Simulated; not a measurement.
# Lu7Te2Au2, PBE: a self-consistent calculation at fixed positions

Program: an electronic-structure code (development build), plane waves with its own PAW datasets. The cell is disordered. It was generated, and needn't be a real material.

## Input

Lengths are in Å, energies in eV and positions fractional. Keys for the starting density, mixing and convergence are left out.

```yaml
crystal:
  lattice:
    - [6.653401, -0.707324, -0.177409]
    - [0.26359, 7.02461, -1.345754]
    - [0.863927, -0.000318, 6.975096]
  atoms:
    - { symbol: Lu, position: [0.744659, 0.225279, 0.872983] }
    - { symbol: Te, position: [0.540951, 0.588845, 0.850585] }
    - { symbol: Lu, position: [0.026891, 0.498364, 0.591619] }
    - { symbol: Lu, position: [0.45869, 0.272793, 0.508961] }
    - { symbol: Au, position: [0.201001, 0.181822, 0.167492] }
    - { symbol: Au, position: [0.892141, 0.837146, 0.894189] }
    - { symbol: Lu, position: [0.681627, 0.588143, 0.250562] }
    - { symbol: Lu, position: [0.957483, 0.976664, 0.461433] }
    - { symbol: Lu, position: [0.325961, 0.915623, 0.748946] }
    - { symbol: Lu, position: [0.181135, 0.602274, 0.153377] }
    - { symbol: Te, position: [0.57804, 0.969163, 0.158908] }
kpoints:
  mp_grid: { grid: [3, 3, 3], shift: [0.5, 0.5, 0.5] }
magnetization:
  spin_polarized: false
scf:
  occupations: { method: fermi_dirac }
  lower_state_search: "off"
hamiltonian:
  pseudopotentials: { kind: paw }
  xc: pbe
basis:
  ecutwfc: 420
```

## Result

- Free energy: -143387.7869 eV per cell, -13035.2534 eV per atom (its zero depends on the PAW datasets)
- Energy extrapolated to zero smearing: -143387.6116 eV per cell
- Valence electrons: 245
- k-points at the start of the run: 14
- Spin: not polarised

Electrons near each atom are the smooth valence density's integral over a sphere (radii in Å: Lu 1.40, Te 1.40, Au 1.40). The spheres may overlap, only waves up to 11 Å⁻¹ are summed, and the values aren't ionic charges.

| Atom | Electrons |
|---|---|
| Lu 1 | 22.81 |
| Te 2 | 14.25 |
| Lu 3 | 22.73 |
| Lu 4 | 22.82 |
| Au 5 | 17.76 |
| Au 6 | 17.86 |
| Lu 7 | 22.83 |
| Lu 8 | 22.72 |
| Lu 9 | 22.73 |
| Lu 10 | 22.73 |
| Te 11 | 14.21 |

Long-wave Fourier components of the smooth valence density, as its integral over the cell times exp(-iG·r), in electrons:

| h k l | d, Å | Re | Im |
|---|---|---|---|
| 0 1 0 | 7.030 | 0.05 | 4.39 |
| 0 0 1 | 6.885 | 2.73 | 1.02 |
| 1 0 0 | 6.655 | 3.74 | 3.55 |
| 0 1 -1 | 5.423 | -0.52 | 3.88 |
| 1 0 1 | 5.006 | -19.7 | 12.0 |
| 1 -1 0 | 4.947 | 1.37 | -19.0 |
| 1 1 0 | 4.727 | 2.57 | 14.8 |
| 1 0 -1 | 4.592 | -7.45 | 12.6 |
| 0 1 1 | 4.534 | 6.77 | 34.6 |
| 1 -1 1 | 4.434 | -4.12 | -14.1 |
| 1 1 -1 | 4.007 | 4.02 | -35.6 |
| 1 1 1 | 3.795 | 13.4 | 9.51 |
| 1 -1 -1 | 3.700 | -23.9 | 54.8 |
| 0 2 0 | 3.515 | 23.0 | -16.9 |

This state isn't known to be the ground state.
